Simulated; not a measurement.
# Ni2Si2Dy, PBE: a self-consistent calculation at fixed positions

Program: an electronic-structure code (development build), plane waves with its own PAW datasets. The cell is a known structure type with other elements put in, then strained and with its atoms displaced. It was generated, and needn't be a real material.

## Input

Lengths are in Å, energies in eV and positions fractional. Keys for the starting density, mixing and convergence are left out.

```yaml
crystal:
  lattice:
    - [0.145166, 4.005565, -0.193498]
    - [3.828903, 0.145166, 0.029757]
    - [1.950357, 2.313869, -4.971872]
  atoms:
    - { symbol: Ni, position: [0.774466, 0.206755, 0.536588] }
    - { symbol: Ni, position: [0.289838, 0.771286, 0.489353] }
    - { symbol: Si, position: [0.39036, 0.435653, 0.246605] }
    - { symbol: Si, position: [0.651554, 0.571469, 0.736464] }
    - { symbol: Dy, position: [0.892154, 0.95293, 0.067694] }
kpoints:
  mp_grid: { grid: [5, 5, 4], shift: [0.0, 0.5, 0.5] }
magnetization:
  spin_polarized: false
scf:
  occupations: { method: fermi_dirac }
  lower_state_search: "off"
hamiltonian:
  pseudopotentials: { kind: paw }
  xc: pbe
basis:
  ecutwfc: 420
```

## Result

- Free energy: -23554.7429 eV per cell, -4710.9486 eV per atom (its zero depends on the PAW datasets)
- Energy extrapolated to zero smearing: -23554.3536 eV per cell
- Valence electrons: 64
- k-points at the start of the run: 50
- Spin: not polarised

Electrons near each atom are the smooth valence density's integral over a sphere (radii in Å: Ni 1.38, Si 1.40, Dy 1.40). The spheres may overlap, only waves up to 11 Å⁻¹ are summed, and the values aren't ionic charges.

| Atom | Electrons |
|---|---|
| Ni 1 | 18.14 |
| Ni 2 | 18.16 |
| Si 3 | 3.94 |
| Si 4 | 3.95 |
| Dy 5 | 18.15 |

Long-wave Fourier components of the smooth valence density, as its integral over the cell times exp(-iG·r), in electrons:

| h k l | d, Å | Re | Im |
|---|---|---|---|
| 0 0 1 | 4.872 | -16.9 | -4.21 |
| 1 0 1 | 3.820 | 8.71 | 4.79 |
| 0 1 0 | 3.582 | 16.5 | 4.61 |
| 1 0 0 | 3.567 | 7.37 | 9.54 |
| 0 1 1 | 3.532 | 11.2 | -1.81 |
| 1 1 1 | 2.867 | -13.8 | 11.9 |
| 1 -1 0 | 2.659 | -12.4 | 10.9 |
| 1 0 2 | 2.647 | 18.3 | -4.24 |
| 1 1 2 | 2.532 | 34.2 | -5.87 |
| 0 1 -1 | 2.500 | 0.24 | 5.89 |
| 0 1 2 | 2.450 | 7.66 | -5.33 |
| 0 0 2 | 2.436 | 28.8 | -11.9 |
| 1 -1 1 | 2.416 | 32.5 | -8.46 |
| 1 1 0 | 2.414 | 29.3 | 5.51 |

This state isn't known to be the ground state.
